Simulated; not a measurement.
# Sr4Zn2N4, a composed functional: a self-consistent calculation at fixed positions

Program: an electronic-structure code (development build), plane waves with its own PAW datasets. The cell is strained, with displaced atoms. It was generated, and needn't be a real material.

## Input

Lengths are in Å, energies in eV and positions fractional. Keys for the starting density, mixing and convergence are left out.

```yaml
crystal:
  lattice:
    - [-0.033754, 7.761425, 0.012341]
    - [3.957184, -0.016877, -0.011727]
    - [1.98982, 1.92157, -6.5414]
  atoms:
    - { symbol: Sr, position: [0.161014, 0.347015, 0.321796] }
    - { symbol: Sr, position: [0.673473, 0.363485, 0.305199] }
    - { symbol: Sr, position: [0.334813, 0.659651, 0.685352] }
    - { symbol: Sr, position: [0.829183, 0.638442, 0.699116] }
    - { symbol: Zn, position: [0.993765, 0.00625, 0.004384] }
    - { symbol: Zn, position: [0.497369, 0.01659, 0.966348] }
    - { symbol: "N", position: [0.080499, 0.130876, 0.680721] }
    - { symbol: "N", position: [0.57786, 0.141715, 0.703282] }
    - { symbol: "N", position: [0.432872, 0.891577, 0.297384] }
    - { symbol: "N", position: [0.926893, 0.860953, 0.286901] }
kpoints:
  mp_grid: { grid: [3, 5, 3], shift: [0.5, 0.0, 0.0] }
magnetization:
  spin_polarized: false
scf:
  occupations: { method: gaussian, width: 0.2676 }
  lower_state_search: "off"
hamiltonian:
  pseudopotentials: { kind: paw }
  xc: { exchange: pbe, correlation: vwn5 }
basis:
  ecutwfc: 420
```

## Result

- Free energy: -22623.6061 eV per cell, -2262.3606 eV per atom (its zero depends on the PAW datasets)
- Energy extrapolated to zero smearing: -22623.6037 eV per cell
- Valence electrons: 84
- k-points at the start of the run: 23
- Spin: not polarised

Electrons near each atom are the smooth valence density's integral over a sphere (radii in Å: Sr 1.40, Zn 1.40, N 1.02). The spheres may overlap, only waves up to 11 Å⁻¹ are summed, and the values aren't ionic charges.

| Atom | Electrons |
|---|---|
| Sr 1 | 8.14 |
| Sr 2 | 8.09 |
| Sr 3 | 8.11 |
| Sr 4 | 8.07 |
| Zn 5 | 11.61 |
| Zn 6 | 11.86 |
| N 7 | 4.70 |
| N 8 | 4.88 |
| N 9 | 4.65 |
| N 10 | 4.77 |

Long-wave Fourier components of the smooth valence density, as the integral over the cell of the density times exp(-iG·r), in electrons:

| h k l | d, Å | Re | Im |
|---|---|---|---|
| 1 0 0 | 7.447 | 0.17 | 0.77 |
| 0 0 1 | 6.538 | 3.38 | 1.83 |
| 1 0 1 | 5.788 | 0.19 | -1.46 |
| 1 0 -1 | 4.344 | -0.54 | 4.39 |
| 0 1 1 | 3.794 | 14.6 | 0.90 |
| 0 1 0 | 3.781 | 16.0 | -1.68 |
| 2 0 0 | 3.723 | 16.6 | 0.42 |
| 2 0 1 | 3.717 | 14.0 | 2.90 |
| 1 -1 0 | 3.502 | -0.41 | -1.51 |
| 1 1 1 | 3.484 | 0.36 | 0.69 |
| 1 0 2 | 3.362 | 0.97 | -5.97 |
| 1 -1 -1 | 3.286 | -0.03 | 1.34 |
| 0 0 2 | 3.269 | -10.8 | 2.40 |
| 1 1 0 | 3.254 | -0.61 | -0.62 |

This state isn't known to be the ground state.
